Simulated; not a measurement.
# CeGe2Al2, a composed functional: a self-consistent calculation at fixed positions

Program: an electronic-structure code (development build), plane waves with its own PAW datasets. The cell is a known structure type with other elements put in, at an estimated volume. It was generated, and needn't be a real material.

## Input

Lengths are in Å, energies in eV and positions fractional. Keys for the starting density, mixing and convergence are left out.

```yaml
crystal:
  lattice:
    - [4.322701, 0.0, 0.0]
    - [-2.161351, 3.743572, 0.0]
    - [0.0, 0.0, 6.88651]
  atoms:
    - { symbol: Ce, position: [0.0, 0.0, 0.0] }
    - { symbol: Ge, position: [0.3333, 0.6667, 0.2573] }
    - { symbol: Ge, position: [0.6667, 0.3333, 0.7427] }
    - { symbol: Al, position: [0.3333, 0.6667, 0.642] }
    - { symbol: Al, position: [0.6667, 0.3333, 0.358] }
kpoints:
  mp_grid: { grid: [5, 5, 3], shift: [0.0, 0.0, 0.5] }
magnetization:
  spin_polarized: false
scf:
  occupations: { method: methfessel_paxton, width: 0.1378 }
  lower_state_search: standard
hamiltonian:
  pseudopotentials: { kind: paw }
  xc: { exchange: r2scan, correlation: pbe }
basis:
  ecutwfc: 500
```

## Result

- Free energy: -16276.7324 eV per cell, -3255.3465 eV per atom (its zero depends on the PAW datasets)
- Energy extrapolated to zero smearing: -16276.7322 eV per cell
- Valence electrons: 46
- k-points at the start of the run: 24
- Spin: not polarised

Electrons near each atom are the smooth valence density's integral over a sphere (radii in Å: Ce 1.40, Ge 1.40, Al 1.40). The spheres may overlap, only waves up to 11 Å⁻¹ are summed, and the values aren't ionic charges.

| Atom | Electrons |
|---|---|
| Ce 1 | 9.30 |
| Ge 2 | 13.22 |
| Ge 3 | 13.22 |
| Al 4 | 2.03 |
| Al 5 | 2.03 |

Long-wave Fourier components of the smooth valence density, as its integral over the cell times exp(-iG·r), in electrons:

| h k l | d, Å | Re | Im |
|---|---|---|---|
| 0 0 1 | 6.886 | 5.81 | 0.00 |
| 0 1 0 | 3.744 | -5.71 | 0.00 |
| 1 0 0 | 3.744 | -5.71 | 0.00 |
| 1 -1 0 | 3.744 | -5.72 | 0.00 |
| 0 0 2 | 3.443 | -15.7 | 0.00 |
| 0 1 1 | 3.289 | 22.9 | 0.00 |
| 0 1 -1 | 3.289 | -10.8 | 0.00 |
| 1 0 1 | 3.289 | -10.8 | 0.00 |
| 1 0 -1 | 3.289 | 22.9 | 0.00 |
| 1 -1 1 | 3.289 | 22.9 | 0.00 |
| 1 -1 -1 | 3.289 | -10.7 | 0.00 |
| 0 1 2 | 2.534 | 10.7 | 0.00 |
| 0 1 -2 | 2.534 | 13.2 | 0.00 |
| 1 0 2 | 2.534 | 13.2 | 0.00 |

This state isn't known to be the ground state.
